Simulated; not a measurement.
# HSr2ZnO6, PBE: a self-consistent calculation at fixed positions

Program: an electronic-structure code (development build), plane waves with its own PAW datasets. The cell is a known structure type with other elements put in, then strained and with its atoms displaced. It was generated, and needn't be a real material.

## Input

Lengths are in Å, energies in eV and positions fractional. Keys for the starting density, mixing and convergence are left out.

```yaml
crystal:
  lattice:
    - [-0.003688, 3.88835, 3.931405]
    - [3.939351, 0.001459, 3.926259]
    - [3.926181, 3.870034, 0.014628]
  atoms:
    - { symbol: H, position: [0.999643, 0.001845, 0.998149] }
    - { symbol: Sr, position: [0.248861, 0.25158, 0.248664] }
    - { symbol: Sr, position: [0.75567, 0.748663, 0.745082] }
    - { symbol: Zn, position: [0.506916, 0.50244, 0.490221] }
    - { symbol: O, position: [0.777403, 0.224273, 0.225077] }
    - { symbol: O, position: [0.222314, 0.776583, 0.222437] }
    - { symbol: O, position: [0.223643, 0.780343, 0.765749] }
    - { symbol: O, position: [0.775794, 0.227313, 0.77062] }
    - { symbol: O, position: [0.22108, 0.226284, 0.774955] }
    - { symbol: O, position: [0.77425, 0.775005, 0.222324] }
kpoints:
  mp_grid: { grid: [4, 4, 4], shift: [0.0, 0.5, 0.5] }
magnetization:
  spin_polarized: false
scf:
  occupations: { method: gaussian, width: 0.0224 }
  lower_state_search: "off"
hamiltonian:
  pseudopotentials: { kind: paw }
  xc: pbe
basis:
  ecutwfc: 420
```

## Result

- Free energy: -13820.8870 eV per cell, -1382.0887 eV per atom (its zero depends on the PAW datasets)
- Energy extrapolated to zero smearing: -13820.8854 eV per cell
- Valence electrons: 69
- k-points at the start of the run: 32
- Spin: not polarised

Electrons near each atom are the smooth valence density's integral over a sphere (radii in Å: H 0.66, Sr 1.40, Zn 1.40, O 0.95). The spheres may overlap, only waves up to 11 Å⁻¹ are summed, and the values aren't ionic charges.

| Atom | Electrons |
|---|---|
| H 1 | 0.37 |
| Sr 2 | 8.02 |
| Sr 3 | 8.02 |
| Zn 4 | 11.41 |
| O 5 | 5.42 |
| O 6 | 5.41 |
| O 7 | 5.40 |
| O 8 | 5.41 |
| O 9 | 5.40 |
| O 10 | 5.42 |

Long-wave Fourier components of the smooth valence density, as its integral over the cell times exp(-iG·r), in electrons:

| h k l | d, Å | Re | Im |
|---|---|---|---|
| 1 0 0 | 4.527 | -3.62 | 0.47 |
| 1 1 1 | 4.521 | -4.46 | 0.06 |
| 0 1 0 | 4.519 | -4.25 | 0.10 |
| 0 0 1 | 4.499 | -4.67 | -0.52 |
| 0 1 1 | 3.935 | 8.42 | 0.21 |
| 1 1 0 | 3.921 | 8.45 | -0.72 |
| 1 0 1 | 3.878 | 8.49 | 0.34 |
| 1 2 1 | 2.781 | 9.20 | -0.14 |
| 1 0 -1 | 2.774 | 9.14 | -1.05 |
| 1 -1 0 | 2.768 | 9.27 | -0.41 |
| 2 1 1 | 2.765 | 9.22 | -0.78 |
| 1 1 2 | 2.756 | 9.01 | 0.33 |
| 0 1 -1 | 2.751 | 9.05 | -0.78 |
| 0 2 1 | 2.372 | -7.99 | -0.22 |

This state isn't known to be the ground state.
